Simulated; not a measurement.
# Cu2Mn4, HSE06: a self-consistent calculation at fixed positions

Program: an electronic-structure code (development build), plane waves with its own PAW datasets. The cell is a known structure type with other elements put in, at an estimated volume. It was generated, and needn't be a real material.

## Input

Lengths are in Å, energies in eV and positions fractional. Keys for the starting density, mixing and convergence are left out.

```yaml
crystal:
  lattice:
    - [4.8340294, 0.0, 0.0]
    - [0.0, 4.8340294, 0.0]
    - [0.0, 0.0, 3.14569396]
  atoms:
    - { symbol: Cu, position: [0.0, 0.0, 0.0], spin: 1.0 }
    - { symbol: Cu, position: [0.5, 0.5, 0.5], spin: 1.0 }
    - { symbol: Mn, position: [0.303, 0.303, 0.0], spin: 4.5 }
    - { symbol: Mn, position: [0.197, 0.803, 0.5], spin: 4.5 }
    - { symbol: Mn, position: [0.697, 0.697, 0.0], spin: 4.5 }
    - { symbol: Mn, position: [0.803, 0.197, 0.5], spin: 4.5 }
kpoints:
  mp_grid: { grid: [4, 4, 6], shift: [0, 0, 0] }
magnetization:
  spin_polarized: true
scf:
  occupations: { method: fermi_dirac, width: 0.0265 }
hamiltonian:
  pseudopotentials: { kind: paw }
  xc: hse06
basis:
  ecutwfc: 420
```

## Result

- Free energy: -28829.0307 eV per cell, -4804.8384 eV per atom (its zero depends on the PAW datasets)
- Energy extrapolated to zero smearing: -28829.0285 eV per cell
- Valence electrons: 98
- k-points at the start of the run: 24
- Spin: collinear
- Total spin moment of the cell: about 15.9 μB

Electrons near each atom are the smooth valence density's integral over a sphere (radii in Å: Cu 1.40, Mn 1.40). The spheres may overlap, only waves up to 11 Å⁻¹ are summed, and the values aren't ionic charges. The spin moments are the program's own, from other spheres that don't overlap.

| Atom | Electrons | Spin moment, μB |
|---|---|---|
| Cu 1 | 20.64 | 0.38 |
| Cu 2 | 20.64 | 0.38 |
| Mn 3 | 15.25 | 3.48 |
| Mn 4 | 15.25 | 3.48 |
| Mn 5 | 15.25 | 3.48 |
| Mn 6 | 15.25 | 3.48 |

Long-wave Fourier components of the smooth valence density, as its integral over the cell times exp(-iG·r), in electrons:

| h k l | d, Å | Re | Im |
|---|---|---|---|
| 1 1 0 | 3.418 | 35.7 | 0.00 |
| 1 -1 0 | 3.418 | 35.7 | 0.00 |
| 0 1 1 | 2.637 | 14.9 | 0.00 |
| 0 1 -1 | 2.637 | 14.9 | 0.00 |
| 1 0 1 | 2.637 | 14.9 | 0.00 |
| 1 0 -1 | 2.637 | 14.9 | 0.00 |
| 0 2 0 | 2.417 | -2.10 | 0.00 |
| 2 0 0 | 2.417 | -2.10 | 0.00 |
| 1 1 1 | 2.315 | -30.7 | 0.00 |
| 1 1 -1 | 2.315 | -30.7 | 0.00 |
| 1 -1 1 | 2.315 | 30.7 | 0.00 |
| 1 -1 -1 | 2.315 | 30.7 | 0.00 |
| 1 2 0 | 2.162 | 18.9 | 0.00 |
| 1 -2 0 | 2.162 | -18.9 | 0.00 |

This state isn't known to be the ground state.
